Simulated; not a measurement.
# GdCo2B2, PBE +U: a self-consistent calculation at fixed positions

Program: an electronic-structure code (development build), plane waves with its own PAW datasets. The cell is strained, with displaced atoms. It was generated, and needn't be a real material.

## Input

Lengths are in Å, energies in eV and positions fractional. Keys for the starting density, mixing and convergence are left out.

```yaml
crystal:
  lattice:
    - [-0.063168, 3.654949, 0.01972]
    - [3.671366, -0.063168, 0.052358]
    - [1.73538, 1.770009, -4.620659]
  atoms:
    - { symbol: Gd, position: [0.030469, 0.97399, 0.956764], spin: 7.0 }
    - { symbol: Co, position: [0.719088, 0.218817, 0.514513], spin: 3.0 }
    - { symbol: Co, position: [0.274463, 0.757999, 0.511318], spin: 3.0 }
    - { symbol: B, position: [0.378545, 0.396316, 0.20164] }
    - { symbol: B, position: [0.606382, 0.590559, 0.762288] }
kpoints:
  mp_grid: { grid: [5, 5, 4], shift: [0.0, 0.0, 0.5] }
magnetization:
  spin_polarized: true
scf:
  occupations: { method: fermi_dirac }
hamiltonian:
  pseudopotentials: { kind: paw }
  xc: pbe
  hubbard:
    projectors: all-electron-ortho-atomic
    sites:
      - { species: Co, l: d, u_eff: 2.88 }
      - { species: Gd, l: f, u_eff: 6.21 }
basis:
  ecutwfc: 420
```

## Result

- Free energy: -19892.5664 eV per cell, -3978.5133 eV per atom (its zero depends on the PAW datasets)
- Energy extrapolated to zero smearing: -19892.5162 eV per cell
- Valence electrons: 58
- k-points at the start of the run: 50
- Spin: collinear
- Total spin moment of the cell: about 9.9 μB

Electrons near each atom are the smooth valence density's integral over a sphere (radii in Å: Gd 1.40, Co 1.39, B 1.15). The spheres may overlap, only waves up to 11 Å⁻¹ are summed, and the values aren't ionic charges. The spin moments are the program's own, from other spheres that don't overlap.

| Atom | Electrons | Spin moment, μB |
|---|---|---|
| Gd 1 | 15.94 | 6.96 |
| Co 2 | 16.97 | 1.43 |
| Co 3 | 17.00 | 1.35 |
| B 4 | 2.64 | -0.02 |
| B 5 | 2.88 | -0.10 |

Long-wave Fourier components of the smooth valence density, as its integral over the cell times exp(-iG·r), in electrons:

| h k l | d, Å | Re | Im |
|---|---|---|---|
| 0 0 1 | 4.655 | -15.4 | 6.30 |
| 0 1 0 | 3.448 | 12.1 | 2.06 |
| 1 0 0 | 3.414 | 4.18 | -2.43 |
| 1 0 1 | 3.387 | 13.3 | 0.21 |
| 0 1 1 | 3.380 | 5.06 | 4.48 |
| 1 -1 0 | 2.635 | -12.7 | -1.96 |
| 1 1 1 | 2.545 | -11.5 | 2.28 |
| 0 1 -1 | 2.404 | 6.06 | -1.37 |
| 1 0 -1 | 2.379 | 12.2 | -3.25 |
| 1 0 2 | 2.352 | 5.00 | 3.48 |
| 0 1 2 | 2.336 | 9.18 | 5.22 |
| 0 0 2 | 2.328 | 26.5 | 0.27 |
| 1 -1 1 | 2.305 | 29.5 | -3.43 |
| 1 -1 -1 | 2.281 | 27.6 | -3.94 |

This state isn't known to be the ground state.
